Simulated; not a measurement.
# B4COCl6, a composed functional: a self-consistent calculation at fixed positions

Program: an electronic-structure code (development build), plane waves with its own PAW datasets. The cell is strained, with displaced atoms. It was generated, and needn't be a real material.

## Input

Lengths are in Å, energies in eV and positions fractional. Keys for the starting density, mixing and convergence are left out.

```yaml
crystal:
  lattice:
    - [5.390507, 3.277361, 2.446359]
    - [-5.615289, 3.41644, 2.764905]
    - [0.008055, -6.662183, 2.565386]
  atoms:
    - { symbol: B, position: [0.294386, 0.291164, 0.302579] }
    - { symbol: B, position: [0.311141, 0.308518, 0.060124] }
    - { symbol: B, position: [0.049716, 0.314557, 0.314128] }
    - { symbol: B, position: [0.31163, 0.062857, 0.318738] }
    - { symbol: C, position: [0.480585, 0.488767, 0.478592] }
    - { symbol: O, position: [0.658568, 0.658142, 0.648085] }
    - { symbol: Cl, position: [0.126683, 0.111304, 0.80534] }
    - { symbol: Cl, position: [0.792959, 0.112658, 0.124246] }
    - { symbol: Cl, position: [0.131871, 0.819606, 0.132297] }
    - { symbol: Cl, position: [0.522901, 0.547523, 0.067822] }
    - { symbol: Cl, position: [0.084516, 0.534636, 0.534293] }
    - { symbol: Cl, position: [0.525375, 0.078921, 0.546741] }
kpoints:
  mp_grid: { grid: [3, 3, 3], shift: [0.0, 0.5, 0.5] }
magnetization:
  spin_polarized: false
scf:
  occupations: { method: fermi_dirac }
  lower_state_search: "off"
hamiltonian:
  pseudopotentials: { kind: paw }
  xc: { exchange: { rpw86: 0.38, pbe: 0.62 }, correlation: pbe }
basis:
  ecutwfc: 420
```

## Result

- Free energy: -7965.9983 eV per cell, -663.8332 eV per atom (its zero depends on the PAW datasets)
- Energy extrapolated to zero smearing: -7965.9983 eV per cell
- Valence electrons: 64
- k-points at the start of the run: 14
- Spin: not polarised

Electrons near each atom are the smooth valence density's integral over a sphere (radii in Å: B 1.15, C 1.06, O 0.95, Cl 1.28). The spheres may overlap, only waves up to 11 Å⁻¹ are summed, and the values aren't ionic charges.

| Atom | Electrons |
|---|---|
| B 1 | 3.79 |
| B 2 | 3.07 |
| B 3 | 3.38 |
| B 4 | 3.55 |
| C 5 | 4.15 |
| O 6 | 5.63 |
| Cl 7 | 6.36 |
| Cl 8 | 6.37 |
| Cl 9 | 6.44 |
| Cl 10 | 6.23 |
| Cl 11 | 6.35 |
| Cl 12 | 6.36 |

Long-wave Fourier components of the smooth valence density, as its integral over the cell times exp(-iG·r), in electrons:

| h k l | d, Å | Re | Im |
|---|---|---|---|
| 0 1 0 | 6.236 | -1.37 | -5.44 |
| 0 0 1 | 6.115 | -3.08 | -6.01 |
| 1 0 0 | 5.891 | -3.53 | -7.18 |
| 0 1 -1 | 5.765 | 9.39 | 0.40 |
| 1 0 -1 | 5.642 | 8.46 | 0.63 |
| 1 -1 0 | 5.495 | 9.14 | 0.13 |
| 1 1 -1 | 4.220 | 8.60 | 4.56 |
| 1 -1 -1 | 4.149 | 7.01 | -3.61 |
| 1 -1 1 | 4.028 | 8.11 | 4.74 |
| 0 1 1 | 3.656 | 1.80 | -0.82 |
| 1 1 0 | 3.629 | 0.93 | -1.13 |
| 1 0 1 | 3.542 | 0.37 | -1.04 |
| 0 2 -1 | 3.433 | -13.8 | 1.33 |
| 1 0 -2 | 3.381 | -15.3 | -2.46 |

This state isn't known to be the ground state.
